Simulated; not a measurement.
# Pd2Th4, a composed functional: a self-consistent calculation at fixed positions

Program: an electronic-structure code (development build), plane waves with its own PAW datasets. The cell matches entry 2310191 of the Crystallography Open Database, at 0.981 times its volume per atom.

## Input

Lengths are in Å, energies in eV and positions fractional. Keys for the starting density, mixing and convergence are left out.

```yaml
crystal:
  lattice:
    - [0.0, 0.0, 5.891889]
    - [3.641446, -3.641446, 2.945945]
    - [3.641446, 3.641446, -2.945945]
  atoms:
    - { symbol: Pd, position: [0.25, 0.0, 0.0] }
    - { symbol: Pd, position: [0.75, 0.0, 0.0] }
    - { symbol: Th, position: [0.66, 0.5, 0.82] }
    - { symbol: Th, position: [0.16, 0.18, 0.5] }
    - { symbol: Th, position: [0.34, 0.5, 0.18] }
    - { symbol: Th, position: [0.84, 0.82, 0.5] }
kpoints:
  mp_grid: { grid: [4, 4, 4], shift: [0.0, 0.0, 0.0] }
magnetization:
  spin_polarized: false
scf:
  occupations: { method: fermi_dirac }
  lower_state_search: "off"
hamiltonian:
  pseudopotentials: { kind: paw }
  xc:
    exchange: { pbe: { weight: 1.0, kappa: 0.684, mu: 0.1115 } }
    correlation: { pbe: { weight: 1.0, beta: 0.0788 } }
basis:
  ecutwfc: 420
```

## Result

- Free energy: -65780.7014 eV per cell, -10963.4502 eV per atom (its zero depends on the PAW datasets)
- Energy extrapolated to zero smearing: -65780.5811 eV per cell
- Valence electrons: 84
- k-points at the start of the run: 13
- Spin: not polarised

Electrons near each atom are the smooth valence density's integral over a sphere (radii in Å: Pd 1.40, Th 1.40). The spheres may overlap, only waves up to 11 Å⁻¹ are summed, and the values aren't ionic charges.

| Atom | Electrons |
|---|---|
| Pd 1 | 17.37 |
| Pd 2 | 17.37 |
| Th 3 | 8.59 |
| Th 4 | 8.59 |
| Th 5 | 8.59 |
| Th 6 | 8.59 |

Long-wave Fourier components of the smooth valence density, as its integral over the cell times exp(-iG·r), in electrons:

| h k l | d, Å | Re | Im |
|---|---|---|---|
| 0 0 1 | 5.150 | 21.6 | 0.00 |
| 0 1 0 | 5.150 | 21.6 | 0.00 |
| 0 1 -1 | 3.641 | 17.5 | 0.00 |
| 0 1 1 | 3.641 | 17.5 | 0.00 |
| 2 1 -1 | 2.946 | -8.48 | 0.00 |
| 1 1 -2 | 2.850 | -10.2 | 0.00 |
| 1 2 -1 | 2.850 | 10.2 | 0.00 |
| 1 0 1 | 2.850 | -10.2 | 0.00 |
| 1 0 -2 | 2.850 | 10.2 | 0.00 |
| 1 1 1 | 2.850 | 10.2 | 0.00 |
| 1 2 0 | 2.850 | -10.2 | 0.00 |
| 1 -1 0 | 2.850 | 10.2 | 0.00 |
| 1 -1 -1 | 2.850 | -10.2 | 0.00 |
| 0 0 2 | 2.575 | 22.1 | 0.00 |

This state isn't known to be the ground state.
